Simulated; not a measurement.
# YGe2Rh2, r2SCAN: a self-consistent calculation at fixed positions

Program: an electronic-structure code (development build), plane waves with its own PAW datasets. The cell is disordered. It was generated, and needn't be a real material.

## Input

Lengths are in Å, energies in eV and positions fractional. Keys for the starting density, mixing and convergence are left out.

```yaml
crystal:
  lattice:
    - [4.803169, -0.556945, -0.335206]
    - [0.122472, 4.394585, -0.409832]
    - [0.153614, -0.266312, 4.551943]
  atoms:
    - { symbol: "Y", position: [0.558606, 0.323681, 0.438741] }
    - { symbol: Ge, position: [0.197615, 0.03267, 0.923626] }
    - { symbol: Ge, position: [0.039144, 0.498365, 0.812688] }
    - { symbol: Rh, position: [0.119511, 0.739052, 0.352326] }
    - { symbol: Rh, position: [0.62542, 0.762954, 0.008894] }
kpoints:
  mp_grid: { grid: [4, 4, 4], shift: [0.0, 0.5, 0.0] }
magnetization:
  spin_polarized: false
scf:
  occupations: { method: fermi_dirac }
  lower_state_search: "off"
hamiltonian:
  pseudopotentials: { kind: paw }
  xc: r2scan
basis:
  ecutwfc: 500
```

## Result

- Free energy: -25297.7709 eV per cell, -5059.5542 eV per atom (its zero depends on the PAW datasets)
- Energy extrapolated to zero smearing: -25297.7195 eV per cell
- Valence electrons: 73
- k-points at the start of the run: 32
- Spin: not polarised

Electrons near each atom are the smooth valence density's integral over a sphere (radii in Å: Y 1.40, Ge 1.40, Rh 1.40). The spheres may overlap, only waves up to 11 Å⁻¹ are summed, and the values aren't ionic charges.

| Atom | Electrons |
|---|---|
| Y 1 | 8.82 |
| Ge 2 | 13.24 |
| Ge 3 | 13.35 |
| Rh 4 | 16.34 |
| Rh 5 | 16.29 |

Long-wave Fourier components of the smooth valence density, as its integral over the cell times exp(-iG·r), in electrons:

| h k l | d, Å | Re | Im |
|---|---|---|---|
| 1 0 0 | 4.827 | 8.37 | -10.9 |
| 0 0 1 | 4.507 | 13.3 | 1.41 |
| 0 1 0 | 4.349 | -3.38 | 18.0 |
| 0 1 -1 | 3.400 | -0.27 | 10.9 |
| 1 -1 0 | 3.379 | -5.08 | -11.2 |
| 1 0 -1 | 3.365 | -3.23 | -4.81 |
| 1 0 1 | 3.228 | 0.04 | 7.83 |
| 1 1 0 | 3.102 | -5.96 | -2.53 |
| 0 1 1 | 2.915 | 16.3 | 3.35 |
| 1 -1 1 | 2.828 | 6.00 | 9.40 |
| 1 1 -1 | 2.734 | -26.0 | -7.53 |
| 1 -1 -1 | 2.594 | 15.3 | 9.87 |
| 2 0 0 | 2.413 | 4.22 | -29.0 |
| 1 1 1 | 2.407 | -6.58 | -30.7 |

This state isn't known to be the ground state.
